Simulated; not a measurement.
# MnTi3O7, PBE +U: a self-consistent calculation at fixed positions

Program: an electronic-structure code (development build), plane waves with its own PAW datasets. The cell is a known structure type with other elements put in, at an estimated volume. It was generated, and needn't be a real material.

## Input

Lengths are in Å, energies in eV and positions fractional. Keys for the starting density, mixing and convergence are left out.

```yaml
crystal:
  lattice:
    - [0.0, 2.7459022, 0.0]
    - [4.98736524, -1.3729516, 3.00443666]
    - [4.98736524, 1.3729516, -3.00443666]
  atoms:
    - { symbol: Mn, position: [0.665, 0.665, 0.335] }
    - { symbol: Ti, position: [0.705, 0.205, 0.795] }
    - { symbol: Ti, position: [0.896, 0.1288, 0.3368] }
    - { symbol: Ti, position: [0.896, 0.6632, 0.8712] }
    - { symbol: O, position: [0.987, 0.987, 0.013] }
    - { symbol: O, position: [0.607, 0.9083, 0.6943] }
    - { symbol: O, position: [0.607, 0.3057, 0.0917] }
    - { symbol: O, position: [0.223, 0.874, 0.428] }
    - { symbol: O, position: [0.223, 0.572, 0.126] }
    - { symbol: O, position: [0.386, 0.271, 0.499] }
    - { symbol: O, position: [0.386, 0.501, 0.729] }
kpoints:
  mp_grid: { grid: [7, 4, 4], shift: [0.5, 0.0, 0.0] }
magnetization:
  spin_polarized: true
scf:
  occupations: { method: fermi_dirac }
hamiltonian:
  pseudopotentials: { kind: paw }
  xc: pbe
  hubbard:
    projectors: all-electron-ortho-atomic
    sites:
      - { species: Mn, l: d, u_eff: 6.26 }
      - { species: Ti, l: d, u_eff: 1.32 }
basis:
  ecutwfc: 420
```

## Result

- Free energy: -15370.4534 eV per cell, -1397.3139 eV per atom (its zero depends on the PAW datasets)
- Energy extrapolated to zero smearing: -15370.4527 eV per cell
- Valence electrons: 93
- k-points at the start of the run: 37
- Spin: collinear
- Total spin moment of the cell: about 5.0 μB

Electrons near each atom are the smooth valence density's integral over a sphere (radii in Å: Mn 1.40, Ti 1.40, O 0.95). The spheres may overlap, only waves up to 11 Å⁻¹ are summed, and the values aren't ionic charges. The spin moments are the program's own, from other spheres that don't overlap.

| Atom | Electrons | Spin moment, μB |
|---|---|---|
| Mn 1 | 15.23 | 3.89 |
| Ti 2 | 12.15 | 0.06 |
| Ti 3 | 12.83 | 0.06 |
| Ti 4 | 12.83 | 0.06 |
| O 5 | 5.89 | 0.01 |
| O 6 | 5.98 | 0.00 |
| O 7 | 5.98 | 0.00 |
| O 8 | 5.93 | 0.04 |
| O 9 | 5.93 | 0.04 |
| O 10 | 5.86 | 0.02 |
| O 11 | 5.86 | 0.02 |

Long-wave Fourier components of the smooth valence density, as its integral over the cell times exp(-iG·r), in electrons:

| h k l | d, Å | Re | Im |
|---|---|---|---|
| 0 1 0 | 5.147 | -1.26 | 2.25 |
| 0 0 1 | 5.147 | -1.26 | -2.25 |
| 0 1 1 | 4.987 | -1.82 | 0.00 |
| 0 1 -1 | 3.004 | -8.16 | -1.21 |
| 0 2 1 | 2.909 | -2.93 | -0.92 |
| 0 1 2 | 2.909 | -2.93 | 0.92 |
| 1 0 1 | 2.647 | 7.40 | 0.00 |
| 1 -1 0 | 2.647 | 7.40 | 0.00 |
| 0 2 0 | 2.574 | -8.00 | -14.8 |
| 0 0 2 | 2.574 | -8.00 | 14.8 |
| 1 0 0 | 2.498 | -3.57 | 13.5 |
| 1 -1 1 | 2.498 | -3.57 | -13.5 |
| 0 2 2 | 2.494 | 18.7 | 0.00 |
| 1 1 1 | 2.233 | -7.46 | 4.39 |

This state isn't known to be the ground state.
